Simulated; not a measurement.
# Ag4Ga4Se8, a composed functional: a self-consistent calculation at fixed positions

Program: an electronic-structure code (development build), plane waves with its own PAW datasets. The cell is a slab in vacuum. It was generated, and needn't be a real material.

## Input

Lengths are in Å, energies in eV and positions fractional. Keys for the starting density, mixing and convergence are left out.

```yaml
crystal:
  lattice:
    - [5.921127, 0.0, 0.0]
    - [0.158489, -5.911792, 0.0]
    - [0.0, 0.0, 18.046768]
  atoms:
    - { symbol: Ag, position: [0.422815, 0.458716, 0.268364] }
    - { symbol: Ag, position: [0.929967, 0.960681, 0.560408] }
    - { symbol: Ag, position: [0.45538, 0.955076, 0.117899] }
    - { symbol: Ag, position: [0.938841, 0.461587, 0.40786] }
    - { symbol: Ga, position: [0.932364, 0.952783, 0.250629] }
    - { symbol: Ga, position: [0.403778, 0.46207, 0.562055] }
    - { symbol: Ga, position: [0.911463, 0.415608, 0.106995] }
    - { symbol: Ga, position: [0.45718, 0.902215, 0.423714] }
    - { symbol: Se, position: [0.714581, 0.701549, 0.183837] }
    - { symbol: Se, position: [0.223146, 0.210948, 0.488278] }
    - { symbol: Se, position: [0.191924, 0.628723, 0.035086] }
    - { symbol: Se, position: [0.694844, 0.175657, 0.331502] }
    - { symbol: Se, position: [0.14622, 0.176651, 0.197987] }
    - { symbol: Se, position: [0.671513, 0.671959, 0.49085] }
    - { symbol: Se, position: [0.690032, 0.208024, 0.039557] }
    - { symbol: Se, position: [0.206054, 0.694366, 0.328045] }
kpoints:
  mp_grid: { grid: [3, 3, 1], shift: [0.5, 0.5, 0.0] }
magnetization:
  spin_polarized: false
scf:
  occupations: { method: gaussian, width: 0.1217 }
  lower_state_search: "off"
hamiltonian:
  pseudopotentials: { kind: paw }
  xc: { exchange: r2scan, correlation: pbesol }
basis:
  ecutwfc: 500
```

## Result

- Free energy: -89504.5694 eV per cell, -5594.0356 eV per atom (its zero depends on the PAW datasets)
- Energy extrapolated to zero smearing: -89504.5250 eV per cell
- Valence electrons: 256
- k-points at the start of the run: 5
- Spin: not polarised

Electrons near each atom are the smooth valence density's integral over a sphere (radii in Å: Ag 1.40, Ga 1.40, Se 1.40). The spheres may overlap, only waves up to 11 Å⁻¹ are summed, and the values aren't ionic charges.

| Atom | Electrons |
|---|---|
| Ag 1 | 18.35 |
| Ag 2 | 17.88 |
| Ag 3 | 18.09 |
| Ag 4 | 18.14 |
| Ga 5 | 12.50 |
| Ga 6 | 11.98 |
| Ga 7 | 12.21 |
| Ga 8 | 12.03 |
| Se 9 | 15.23 |
| Se 10 | 15.19 |
| Se 11 | 14.80 |
| Se 12 | 15.13 |
| Se 13 | 15.39 |
| Se 14 | 15.35 |
| Se 15 | 15.08 |
| Se 16 | 15.44 |

Long-wave Fourier components of the smooth valence density, as its integral over the cell times exp(-iG·r), in electrons:

| h k l | d, Å | Re | Im |
|---|---|---|---|
| 0 0 1 | 18.047 | -39.0 | -123 |
| 0 0 2 | 9.023 | 29.3 | -24.6 |
| 0 0 3 | 6.016 | -22.7 | -8.24 |
| 1 0 0 | 5.919 | -0.55 | 2.69 |
| 0 1 0 | 5.912 | -6.82 | -1.33 |
| 1 0 1 | 5.624 | -3.76 | 5.77 |
| 1 0 -1 | 5.624 | -6.02 | -1.24 |
| 0 1 1 | 5.618 | 1.87 | -0.43 |
| 0 1 -1 | 5.618 | 4.69 | -9.72 |
| 1 0 2 | 4.949 | 4.60 | 4.41 |
| 1 0 -2 | 4.949 | -3.96 | 2.60 |
| 0 1 2 | 4.945 | -4.99 | -17.5 |
| 0 1 -2 | 4.945 | -4.38 | 16.3 |
| 0 0 4 | 4.512 | 18.6 | -31.9 |

This state isn't known to be the ground state.
